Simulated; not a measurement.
# Si2N3Ce3Ni2, PBE: a self-consistent calculation at fixed positions

Program: an electronic-structure code (development build), plane waves with its own PAW datasets. The cell is a known structure type with other elements put in, then strained and with its atoms displaced. It was generated, and needn't be a real material.

## Input

Lengths are in Å, energies in eV and positions fractional. Keys for the starting density, mixing and convergence are left out.

```yaml
crystal:
  lattice:
    - [-0.026464, 3.829517, 0.012768]
    - [3.850716, -0.026464, 0.029967]
    - [1.827275, 1.865374, -10.642449]
  atoms:
    - { symbol: Si, position: [0.168952, 0.217308, 0.596058] }
    - { symbol: Si, position: [0.759734, 0.791572, 0.391944] }
    - { symbol: "N", position: [0.157437, 0.144554, 0.771005] }
    - { symbol: "N", position: [0.942569, 0.846714, 0.203124] }
    - { symbol: Ce, position: [0.331621, 0.308868, 0.253283] }
    - { symbol: Ce, position: [0.567146, 0.62785, 0.742561] }
    - { symbol: "N", position: [0.490501, 0.538341, 0.01057] }
    - { symbol: Ce, position: [0.960274, 0.022211, 0.993131] }
    - { symbol: Ni, position: [0.261309, 0.727785, 0.515454] }
    - { symbol: Ni, position: [0.772276, 0.221658, 0.512342] }
kpoints:
  mp_grid: { grid: [5, 5, 2], shift: [0.5, 0.0, 0.0] }
magnetization:
  spin_polarized: false
scf:
  occupations: { method: fermi_dirac }
  lower_state_search: "off"
hamiltonian:
  pseudopotentials: { kind: paw }
  xc: pbe
basis:
  ecutwfc: 420
```

## Result

- Free energy: -33838.7176 eV per cell, -3383.8718 eV per atom (its zero depends on the PAW datasets)
- Energy extrapolated to zero smearing: -33838.4813 eV per cell
- Valence electrons: 95
- k-points at the start of the run: 26
- Spin: not polarised

Electrons near each atom are the smooth valence density's integral over a sphere (radii in Å: Si 1.40, N 1.02, Ce 1.40, Ni 1.38). The spheres may overlap, only waves up to 11 Å⁻¹ are summed, and the values aren't ionic charges.

| Atom | Electrons |
|---|---|
| Si 1 | 5.04 |
| Si 2 | 3.86 |
| N 3 | 4.88 |
| N 4 | 4.77 |
| Ce 5 | 9.31 |
| Ce 6 | 9.37 |
| N 7 | 4.62 |
| Ce 8 | 9.36 |
| Ni 9 | 18.40 |
| Ni 10 | 18.39 |

Long-wave Fourier components of the smooth valence density, as its integral over the cell times exp(-iG·r), in electrons:

| h k l | d, Å | Re | Im |
|---|---|---|---|
| 0 0 1 | 10.663 | -23.7 | 3.15 |
| 0 0 2 | 5.331 | 21.7 | -7.27 |
| 0 1 0 | 3.799 | 1.79 | -1.09 |
| 0 1 1 | 3.778 | 0.06 | -0.81 |
| 1 0 0 | 3.773 | 1.15 | -3.47 |
| 1 0 1 | 3.764 | 0.75 | -1.78 |
| 0 0 3 | 3.554 | -20.7 | 6.65 |
| 0 1 -1 | 3.408 | 3.62 | 1.83 |
| 1 0 -1 | 3.381 | 2.35 | 3.85 |
| 0 1 2 | 3.363 | 5.44 | 2.18 |
| 1 0 2 | 3.361 | 4.28 | 4.65 |
| 0 1 -2 | 2.881 | 0.80 | 0.66 |
| 1 0 -2 | 2.859 | 3.95 | 5.13 |
| 1 0 3 | 2.840 | 0.33 | 4.90 |

This state isn't known to be the ground state.
